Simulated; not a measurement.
# Mn, HSE06: a self-consistent calculation at fixed positions

Program: an electronic-structure code (development build), plane waves with its own PAW datasets. The system is an isolated atom, molecule or cluster in a periodic box.

## Input

Lengths are in Å, energies in eV and positions fractional. Keys for the starting density, mixing and convergence are left out.

```yaml
crystal:
  lattice:
    - [8.251726, 0.0, 0.0]
    - [0.0, 8.648224, 0.0]
    - [0.0, 0.0, 8.552878]
  atoms:
    - { symbol: Mn, position: [0.5, 0.5, 0.5], spin: 5.0 }
kpoints:
  mp_grid: { grid: [1, 1, 1], shift: [0, 0, 0] }
magnetization:
  spin_polarized: true
scf:
  occupations: { method: fermi_dirac }
hamiltonian:
  pseudopotentials: { kind: paw }
  xc: hse06
basis:
  ecutwfc: 420
```

## Result

- Free energy: -3895.5630 eV per cell, -3895.5630 eV per atom (its zero depends on the PAW datasets)
- Energy extrapolated to zero smearing: -3895.5630 eV per cell
- Valence electrons: 15
- k-points at the start of the run: 1
- Spin: collinear
- Total spin moment of the cell: about 5.0 μB

Electrons near each atom are the smooth valence density's integral over a sphere (radii in Å: Mn 1.40). The spheres may overlap, only waves up to 11 Å⁻¹ are summed, and the values aren't ionic charges. The spin moments are the program's own, from other spheres that don't overlap.

| Atom | Electrons | Spin moment, μB |
|---|---|---|
| Mn 1 | 13.53 | 5.01 |

Long-wave Fourier components of the smooth valence density, as its integral over the cell times exp(-iG·r), in electrons:

| h k l | d, Å | Re | Im |
|---|---|---|---|
| 0 1 0 | 8.648 | -14.1 | 0.00 |
| 0 0 1 | 8.553 | -14.1 | 0.00 |
| 1 0 0 | 8.252 | -14.0 | 0.00 |
| 0 1 1 | 6.081 | 13.3 | 0.00 |
| 0 1 -1 | 6.081 | 13.3 | 0.00 |
| 1 1 0 | 5.970 | 13.3 | 0.00 |
| 1 -1 0 | 5.970 | 13.3 | 0.00 |
| 1 0 1 | 5.939 | 13.2 | 0.00 |
| 1 0 -1 | 5.939 | 13.2 | 0.00 |
| 1 1 1 | 4.895 | -12.6 | 0.00 |
| 1 1 -1 | 4.895 | -12.6 | 0.00 |
| 1 -1 1 | 4.895 | -12.6 | 0.00 |
| 1 -1 -1 | 4.895 | -12.6 | 0.00 |
| 0 2 0 | 4.324 | 12.1 | 0.00 |

This state isn't known to be the ground state.
